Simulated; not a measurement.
# CsAu2La, RPBE: a self-consistent calculation at fixed positions

Program: an electronic-structure code (development build), plane waves with its own PAW datasets. The cell is a known structure type with other elements put in, at an estimated volume. It was generated, and needn't be a real material.

## Input

Lengths are in Å, energies in eV and positions fractional. Keys for the starting density, mixing and convergence are left out.

```yaml
crystal:
  lattice:
    - [2.201445, 3.81301, 0.0]
    - [-2.201445, 3.81301, 0.0]
    - [-2.201445, 1.271, 7.67767]
  atoms:
    - { symbol: Cs, position: [0.5, 0.0, 0.5] }
    - { symbol: Au, position: [0.26018, 0.47964, 0.78054] }
    - { symbol: Au, position: [0.73982, 0.52036, 0.21946] }
    - { symbol: La, position: [0.0, 0.0, 0.0] }
kpoints:
  mp_grid: { grid: [5, 5, 3], shift: [0.0, 0.0, 0.0] }
magnetization:
  spin_polarized: false
scf:
  occupations: { method: fermi_dirac }
  lower_state_search: "off"
hamiltonian:
  pseudopotentials: { kind: paw }
  xc: rpbe
basis:
  ecutwfc: 420
```

## Result

- Free energy: -38268.5379 eV per cell, -9567.1345 eV per atom (its zero depends on the PAW datasets)
- Energy extrapolated to zero smearing: -38268.4974 eV per cell
- Valence electrons: 58
- k-points at the start of the run: 24
- Spin: not polarised

Electrons near each atom are the smooth valence density's integral over a sphere (radii in Å: Cs 1.40, Au 1.40, La 1.40). The spheres may overlap, only waves up to 11 Å⁻¹ are summed, and the values aren't ionic charges.

| Atom | Electrons |
|---|---|
| Cs 1 | 6.73 |
| Au 2 | 17.88 |
| Au 3 | 17.88 |
| La 4 | 8.21 |

Long-wave Fourier components of the smooth valence density, as its integral over the cell times exp(-iG·r), in electrons:

| h k l | d, Å | Re | Im |
|---|---|---|---|
| 0 0 1 | 7.678 | 8.49 | 0.00 |
| 0 0 2 | 3.839 | -16.0 | 0.00 |
| 0 1 1 | 3.762 | -0.66 | 0.00 |
| 1 0 0 | 3.762 | -0.66 | 0.00 |
| 1 1 0 | 3.762 | -0.66 | 0.00 |
| 0 1 0 | 3.620 | -17.5 | 0.00 |
| 1 0 -1 | 3.620 | -17.5 | 0.00 |
| 1 1 1 | 3.620 | -17.5 | 0.00 |
| 0 1 2 | 3.179 | 31.5 | 0.00 |
| 1 0 1 | 3.179 | 31.5 | 0.00 |
| 1 1 -1 | 3.179 | 31.5 | 0.00 |
| 0 1 -1 | 2.937 | -6.27 | 0.00 |
| 1 0 -2 | 2.937 | -6.27 | 0.00 |
| 1 1 2 | 2.937 | -6.27 | 0.00 |

This state isn't known to be the ground state.
